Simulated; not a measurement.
# V4Ta2, r2SCAN0: a self-consistent calculation at fixed positions

Program: an electronic-structure code (development build), plane waves with its own PAW datasets. The cell is a known structure type with other elements put in, at an estimated volume. It was generated, and needn't be a real material.

## Input

Lengths are in Å, energies in eV and positions fractional. Keys for the starting density, mixing and convergence are left out.

```yaml
crystal:
  lattice:
    - [0.0, 3.755895, 3.755895]
    - [3.755895, 0.0, 3.755895]
    - [3.755895, 3.755895, 0.0]
  atoms:
    - { symbol: V, position: [0.625, 0.625, 0.625] }
    - { symbol: V, position: [0.125, 0.625, 0.625] }
    - { symbol: V, position: [0.625, 0.625, 0.125] }
    - { symbol: V, position: [0.625, 0.125, 0.625] }
    - { symbol: Ta, position: [0.0, 0.0, 0.0] }
    - { symbol: Ta, position: [0.25, 0.25, 0.25] }
kpoints:
  mp_grid: { grid: [3, 3, 3], shift: [0, 0, 0] }
magnetization:
  spin_polarized: false
scf:
  occupations: { method: fermi_dirac }
hamiltonian:
  pseudopotentials: { kind: paw }
  xc: r2scan0
basis:
  ecutwfc: 500
```

## Result

The hybrid ran on the mesh above. Its free energy and density were then corrected to a 4×4×4 mesh, by adding the change that an r2SCAN run showed between the two meshes.

- Free energy: -31537.7206 eV per cell, -5256.2868 eV per atom (its zero depends on the PAW datasets)
- Valence electrons: 78
- k-points at the start of the run: 4
- Spin: not polarised

Electrons near each atom are the smooth valence density's integral over a sphere (radii in Å: V 1.40, Ta 1.40). The spheres may overlap, only waves up to 11 Å⁻¹ are summed, and the values aren't ionic charges.

| Atom | Electrons |
|---|---|
| V 1 | 12.16 |
| V 2 | 12.16 |
| V 3 | 12.16 |
| V 4 | 12.16 |
| Ta 5 | 10.76 |
| Ta 6 | 10.76 |

Long-wave Fourier components of the smooth valence density, as its integral over the cell times exp(-iG·r), in electrons:

| h k l | d, Å | Re | Im |
|---|---|---|---|
| 0 1 0 | 4.337 | -5.43 | 5.43 |
| 1 0 0 | 4.337 | -5.43 | 5.43 |
| 1 1 1 | 4.337 | -5.43 | -5.43 |
| 0 0 1 | 4.337 | -5.43 | 5.43 |
| 0 1 -1 | 2.656 | 10.9 | 0.00 |
| 1 0 -1 | 2.656 | 10.9 | 0.00 |
| 1 2 1 | 2.656 | 10.9 | 0.00 |
| 1 -1 0 | 2.656 | 10.9 | 0.00 |
| 2 1 1 | 2.656 | 10.9 | 0.00 |
| 1 1 2 | 2.656 | 10.9 | 0.00 |
| 0 2 1 | 2.265 | 13.2 | 13.2 |
| 2 0 1 | 2.265 | 13.2 | 13.2 |
| 1 1 -1 | 2.265 | 13.2 | -13.2 |
| 1 2 0 | 2.265 | 13.2 | 13.2 |

This state isn't known to be the ground state.
